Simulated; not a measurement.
# Br3PbCs, revPBE: a self-consistent calculation at fixed positions

Program: an electronic-structure code (development build), plane waves with its own PAW datasets. The cell is disordered. It was generated, and needn't be a real material.

## Input

Lengths are in Å, energies in eV and positions fractional. Keys for the starting density, mixing and convergence are left out.

```yaml
crystal:
  lattice:
    - [6.535917, -0.315374, 0.756699]
    - [0.079762, 6.170035, 0.496335]
    - [0.011708, 0.197914, 5.042907]
  atoms:
    - { symbol: Br, position: [0.33786, 0.54946, 0.904468] }
    - { symbol: Br, position: [0.779089, 0.5527, 0.719358] }
    - { symbol: Br, position: [0.629565, 0.288969, 0.327221] }
    - { symbol: Pb, position: [0.637467, 0.806959, 0.20253] }
    - { symbol: Cs, position: [0.104517, 0.069241, 0.637634] }
kpoints:
  mp_grid: { grid: [3, 3, 4], shift: [0.5, 0.5, 0.0] }
magnetization:
  spin_polarized: false
scf:
  occupations: { method: fermi_dirac, width: 0.0145 }
  lower_state_search: "off"
hamiltonian:
  pseudopotentials: { kind: paw }
  xc: revpbe
basis:
  ecutwfc: 420
```

## Result

- Free energy: -25961.6622 eV per cell, -5192.3324 eV per atom (its zero depends on the PAW datasets)
- Energy extrapolated to zero smearing: -25961.6622 eV per cell
- Valence electrons: 44
- k-points at the start of the run: 19
- Spin: not polarised

Electrons near each atom are the smooth valence density's integral over a sphere (radii in Å: Br 1.40, Pb 1.40, Cs 1.40). The spheres may overlap, only waves up to 11 Å⁻¹ are summed, and the values aren't ionic charges.

| Atom | Electrons |
|---|---|
| Br 1 | 6.06 |
| Br 2 | 6.06 |
| Br 3 | 6.07 |
| Pb 4 | 11.75 |
| Cs 5 | 6.69 |

Long-wave Fourier components of the smooth valence density, as its integral over the cell times exp(-iG·r), in electrons:

| h k l | d, Å | Re | Im |
|---|---|---|---|
| 1 0 0 | 6.538 | -8.35 | 9.83 |
| 0 1 0 | 6.141 | -2.53 | 6.09 |
| 0 0 1 | 4.975 | 0.25 | -2.25 |
| 1 -1 0 | 4.568 | 9.21 | 3.59 |
| 1 1 0 | 4.389 | -1.66 | -6.44 |
| 1 0 1 | 4.208 | 5.03 | 9.74 |
| 0 1 1 | 4.122 | -0.21 | 1.42 |
| 1 0 -1 | 3.750 | -13.8 | -11.5 |
| 0 1 -1 | 3.652 | -7.38 | 11.1 |
| 1 1 1 | 3.606 | 1.10 | 9.42 |
| 1 -1 -1 | 3.379 | -6.25 | 5.89 |
| 1 -1 1 | 3.351 | 6.71 | 9.09 |
| 2 0 0 | 3.269 | -5.17 | -10.5 |
| 0 2 0 | 3.071 | -1.78 | 0.22 |

This state isn't known to be the ground state.
